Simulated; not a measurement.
# Rh4C8Er4, PBE: a self-consistent calculation at fixed positions

Program: an electronic-structure code (development build), plane waves with its own PAW datasets. The cell is a known structure type with other elements put in, at an estimated volume. It was generated, and needn't be a real material.

## Input

Lengths are in Å, energies in eV and positions fractional. Keys for the starting density, mixing and convergence are left out.

```yaml
crystal:
  lattice:
    - [3.797945, 0.0, 0.0]
    - [0.0, 3.797945, 0.0]
    - [0.0, 0.0, 14.767906]
  atoms:
    - { symbol: Rh, position: [0.148, 0.1533, 0.594] }
    - { symbol: Rh, position: [0.8467, 0.148, 0.344] }
    - { symbol: Rh, position: [0.852, 0.8467, 0.094] }
    - { symbol: Rh, position: [0.1533, 0.852, 0.844] }
    - { symbol: C, position: [0.145, 0.165, 0.4605] }
    - { symbol: C, position: [0.835, 0.145, 0.2105] }
    - { symbol: C, position: [0.855, 0.835, 0.9605] }
    - { symbol: C, position: [0.165, 0.855, 0.7105] }
    - { symbol: C, position: [0.15, 0.647, 0.637] }
    - { symbol: C, position: [0.353, 0.15, 0.387] }
    - { symbol: C, position: [0.85, 0.353, 0.137] }
    - { symbol: C, position: [0.647, 0.85, 0.887] }
    - { symbol: Er, position: [0.3485, 0.3517, 0.0] }
    - { symbol: Er, position: [0.6483, 0.3485, 0.75] }
    - { symbol: Er, position: [0.6515, 0.6483, 0.5] }
    - { symbol: Er, position: [0.3517, 0.6515, 0.25] }
kpoints:
  mp_grid: { grid: [5, 5, 2], shift: [0.5, 0.5, 0.5] }
magnetization:
  spin_polarized: false
scf:
  occupations: { method: fermi_dirac }
  lower_state_search: "off"
hamiltonian:
  pseudopotentials: { kind: paw }
  xc: pbe
basis:
  ecutwfc: 420
```

## Result

- Free energy: -75966.4688 eV per cell, -4747.9043 eV per atom (its zero depends on the PAW datasets)
- Energy extrapolated to zero smearing: -75965.3470 eV per cell
- Valence electrons: 188
- k-points at the start of the run: 7
- Spin: not polarised

Electrons near each atom are the smooth valence density's integral over a sphere (radii in Å: Rh 1.40, C 1.06, Er 1.40). The spheres may overlap, only waves up to 11 Å⁻¹ are summed, and the values aren't ionic charges.

| Atom | Electrons |
|---|---|
| Rh 1 | 16.99 |
| Rh 2 | 16.99 |
| Rh 3 | 16.99 |
| Rh 4 | 16.99 |
| C 5 | 4.37 |
| C 6 | 4.37 |
| C 7 | 4.37 |
| C 8 | 4.37 |
| C 9 | 4.37 |
| C 10 | 4.37 |
| C 11 | 4.37 |
| C 12 | 4.37 |
| Er 13 | 20.03 |
| Er 14 | 20.03 |
| Er 15 | 20.03 |
| Er 16 | 20.03 |

Long-wave Fourier components of the smooth valence density, as its integral over the cell times exp(-iG·r), in electrons:

| h k l | d, Å | Re | Im |
|---|---|---|---|
| 0 1 0 | 3.798 | -3.25 | 0.00 |
| 1 0 0 | 3.798 | -3.25 | 0.00 |
| 0 0 4 | 3.692 | 25.7 | -22.4 |
| 0 1 1 | 3.678 | 9.74 | 5.96 |
| 0 1 -1 | 3.678 | -9.74 | 5.96 |
| 1 0 1 | 3.678 | 5.96 | -9.74 |
| 1 0 -1 | 3.678 | -5.96 | -9.74 |
| 0 1 2 | 3.377 | -0.29 | 6.52 |
| 0 1 -2 | 3.377 | -0.29 | -6.52 |
| 1 0 2 | 3.377 | 0.29 | -6.52 |
| 1 0 -2 | 3.377 | 0.29 | 6.52 |
| 0 1 3 | 3.007 | -15.1 | -37.1 |
| 0 1 -3 | 3.007 | 15.1 | -37.1 |
| 1 0 3 | 3.007 | 37.1 | -15.1 |

This state isn't known to be the ground state.
